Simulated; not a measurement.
# K2RhBr6, RPBE: a self-consistent calculation at fixed positions

Program: an electronic-structure code (development build), plane waves with its own PAW datasets. The cell is a known structure type with other elements put in, then strained and with its atoms displaced. It was generated, and needn't be a real material.

## Input

Lengths are in Å, energies in eV and positions fractional. Keys for the starting density, mixing and convergence are left out.

```yaml
crystal:
  lattice:
    - [0.046329, 5.204163, 5.175316]
    - [5.233722, 0.052297, 5.169347]
    - [5.290737, 5.255209, -0.004717]
  atoms:
    - { symbol: K, position: [0.252561, 0.25618, 0.241238] }
    - { symbol: K, position: [0.746769, 0.737137, 0.759522] }
    - { symbol: Rh, position: [0.00337, 0.997669, 0.998058] }
    - { symbol: Br, position: [0.762183, 0.234633, 0.249373] }
    - { symbol: Br, position: [0.246279, 0.742611, 0.254234] }
    - { symbol: Br, position: [0.242607, 0.753467, 0.755917] }
    - { symbol: Br, position: [0.753691, 0.24865, 0.754792] }
    - { symbol: Br, position: [0.244163, 0.236406, 0.755448] }
    - { symbol: Br, position: [0.754597, 0.753731, 0.245065] }
kpoints:
  mp_grid: { grid: [3, 3, 3], shift: [0.5, 0.5, 0.5] }
magnetization:
  spin_polarized: false
scf:
  occupations: { method: gaussian, width: 0.0951 }
  lower_state_search: "off"
hamiltonian:
  pseudopotentials: { kind: paw }
  xc: rpbe
basis:
  ecutwfc: 420
```

## Result

- Free energy: -26239.8322 eV per cell, -2915.5369 eV per atom (its zero depends on the PAW datasets)
- Energy extrapolated to zero smearing: -26239.8027 eV per cell
- Valence electrons: 77
- k-points at the start of the run: 14
- Spin: not polarised

Electrons near each atom are the smooth valence density's integral over a sphere (radii in Å: K 1.40, Rh 1.40, Br 1.40). The spheres may overlap, only waves up to 11 Å⁻¹ are summed, and the values aren't ionic charges.

| Atom | Electrons |
|---|---|
| K 1 | 7.79 |
| K 2 | 7.79 |
| Rh 3 | 16.04 |
| Br 4 | 6.04 |
| Br 5 | 6.03 |
| Br 6 | 6.05 |
| Br 7 | 6.04 |
| Br 8 | 6.07 |
| Br 9 | 6.05 |

Long-wave Fourier components of the smooth valence density, as its integral over the cell times exp(-iG·r), in electrons:

| h k l | d, Å | Re | Im |
|---|---|---|---|
| 0 0 1 | 6.054 | 16.4 | 0.15 |
| 1 1 1 | 6.046 | 16.5 | 0.12 |
| 1 0 0 | 5.976 | 15.9 | -0.31 |
| 0 1 0 | 5.967 | 15.0 | 0.25 |
| 0 1 1 | 5.238 | 10.7 | 0.20 |
| 1 0 1 | 5.203 | 10.6 | -0.13 |
| 1 1 0 | 5.175 | 10.7 | -0.26 |
| 1 1 2 | 3.728 | 16.1 | 1.01 |
| 1 0 -1 | 3.685 | 16.0 | -0.20 |
| 1 2 1 | 3.678 | 16.0 | 0.10 |
| 2 1 1 | 3.669 | 16.0 | -0.28 |
| 0 1 -1 | 3.668 | 15.9 | 0.02 |
| 1 -1 0 | 3.655 | 16.0 | -0.25 |
| 0 1 2 | 3.172 | 10.1 | 0.42 |

This state isn't known to be the ground state.
